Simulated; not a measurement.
# Cs2O, a composed functional: a self-consistent calculation at fixed positions

Program: an electronic-structure code (development build), plane waves with its own PAW datasets. The cell is strained, with displaced atoms. It was generated, and needn't be a real material.

## Input

Lengths are in Å, energies in eV and positions fractional. Keys for the starting density, mixing and convergence are left out.

```yaml
crystal:
  lattice:
    - [2.161258, 3.764178, -0.004333]
    - [-2.151145, 3.758339, -0.001487]
    - [-0.007604, -2.512504, 6.502995]
  atoms:
    - { symbol: Cs, position: [0.265702, 0.243632, 0.765058] }
    - { symbol: Cs, position: [0.739775, 0.745221, 0.232179] }
    - { symbol: O, position: [0.006689, 0.999066, 0.006255] }
kpoints:
  mp_grid: { grid: [5, 5, 3], shift: [0.5, 0.0, 0.5] }
magnetization:
  spin_polarized: false
scf:
  occupations: { method: fermi_dirac }
  lower_state_search: "off"
hamiltonian:
  pseudopotentials: { kind: paw }
  xc: { exchange: { slater: 0.4, pbe: 0.6 }, correlation: lda }
basis:
  ecutwfc: 420
```

## Result

- Free energy: -11852.7075 eV per cell, -3950.9025 eV per atom (its zero depends on the PAW datasets)
- Energy extrapolated to zero smearing: -11852.7073 eV per cell
- Valence electrons: 24
- k-points at the start of the run: 38
- Spin: not polarised

Electrons near each atom are the smooth valence density's integral over a sphere (radii in Å: Cs 1.40, O 0.95). The spheres may overlap, only waves up to 11 Å⁻¹ are summed, and the values aren't ionic charges.

| Atom | Electrons |
|---|---|
| Cs 1 | 6.70 |
| Cs 2 | 6.71 |
| O 3 | 5.51 |

Long-wave Fourier components of the smooth valence density, as its integral over the cell times exp(-iG·r), in electrons:

| h k l | d, Å | Re | Im |
|---|---|---|---|
| 0 0 1 | 6.501 | 7.49 | -0.24 |
| 1 1 -1 | 3.694 | 5.11 | 0.01 |
| 1 0 0 | 3.677 | 4.64 | -0.21 |
| 0 1 0 | 3.670 | 5.37 | 0.04 |
| 1 1 0 | 3.507 | -2.80 | -0.32 |
| 1 0 -1 | 3.499 | -2.79 | 0.19 |
| 0 1 -1 | 3.489 | -2.74 | 0.02 |
| 0 0 2 | 3.251 | -2.07 | -0.49 |
| 1 1 -2 | 2.980 | 10.5 | 0.19 |
| 1 0 1 | 2.968 | 10.4 | -0.42 |
| 0 1 1 | 2.966 | 10.4 | 0.11 |
| 1 1 1 | 2.705 | 3.51 | -0.33 |
| 1 0 -2 | 2.704 | 3.76 | 0.17 |
| 0 1 -2 | 2.698 | 3.35 | 0.34 |

This state isn't known to be the ground state.
